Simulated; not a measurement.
# PrO2, a composed functional: a self-consistent calculation at fixed positions

Program: an electronic-structure code (development build), plane waves with its own PAW datasets. The cell is a known structure type with other elements put in, then strained and with its atoms displaced. It was generated, and needn't be a real material.

## Input

Lengths are in Å, energies in eV and positions fractional. Keys for the starting density, mixing and convergence are left out.

```yaml
crystal:
  lattice:
    - [0.005266, 2.724957, 2.721075]
    - [2.740864, 0.00163, 2.724711]
    - [2.726164, 2.713894, 0.01633]
  atoms:
    - { symbol: Pr, position: [0.962076, 0.003147, 0.010953] }
    - { symbol: O, position: [0.23199, 0.289048, 0.251212] }
    - { symbol: O, position: [0.775589, 0.738321, 0.753382] }
kpoints:
  mp_grid: { grid: [6, 6, 6], shift: [0.5, 0.5, 0.5] }
magnetization:
  spin_polarized: false
scf:
  occupations: { method: fermi_dirac, width: 0.0442 }
  lower_state_search: "off"
hamiltonian:
  pseudopotentials: { kind: paw }
  xc:
    exchange: { pbe: { weight: 1.0, kappa: 0.546, mu: 0.2538 } }
    correlation: { pbe: { weight: 1.0, beta: 0.0304 } }
basis:
  ecutwfc: 420
```

## Result

- Free energy: -8127.6620 eV per cell, -2709.2207 eV per atom (its zero depends on the PAW datasets)
- Energy extrapolated to zero smearing: -8127.6160 eV per cell
- Valence electrons: 25
- k-points at the start of the run: 108
- Spin: not polarised

Electrons near each atom are the smooth valence density's integral over a sphere (radii in Å: Pr 1.40, O 0.95). The spheres may overlap, only waves up to 11 Å⁻¹ are summed, and the values aren't ionic charges.

| Atom | Electrons |
|---|---|
| Pr 1 | 10.55 |
| O 2 | 5.67 |
| O 3 | 5.67 |

Long-wave Fourier components of the smooth valence density, as its integral over the cell times exp(-iG·r), in electrons:

| h k l | d, Å | Re | Im |
|---|---|---|---|
| 1 1 1 | 3.151 | 6.05 | 0.86 |
| 0 1 0 | 3.149 | 4.49 | 0.01 |
| 1 0 0 | 3.143 | 7.05 | 1.37 |
| 0 0 1 | 3.126 | 5.96 | -0.41 |
| 0 1 1 | 2.731 | -3.56 | 0.42 |
| 1 0 1 | 2.719 | -3.67 | 1.14 |
| 1 1 0 | 2.715 | -3.75 | 1.98 |
| 1 2 1 | 1.932 | 7.62 | -0.92 |
| 1 -1 0 | 1.930 | 7.50 | 0.87 |
| 2 1 1 | 1.925 | 7.53 | -0.07 |
| 1 1 2 | 1.923 | 7.71 | -0.63 |
| 1 0 -1 | 1.918 | 7.58 | 0.56 |
| 0 1 -1 | 1.916 | 7.62 | -0.30 |
| 0 2 1 | 1.649 | 2.32 | -0.36 |

This state isn't known to be the ground state.
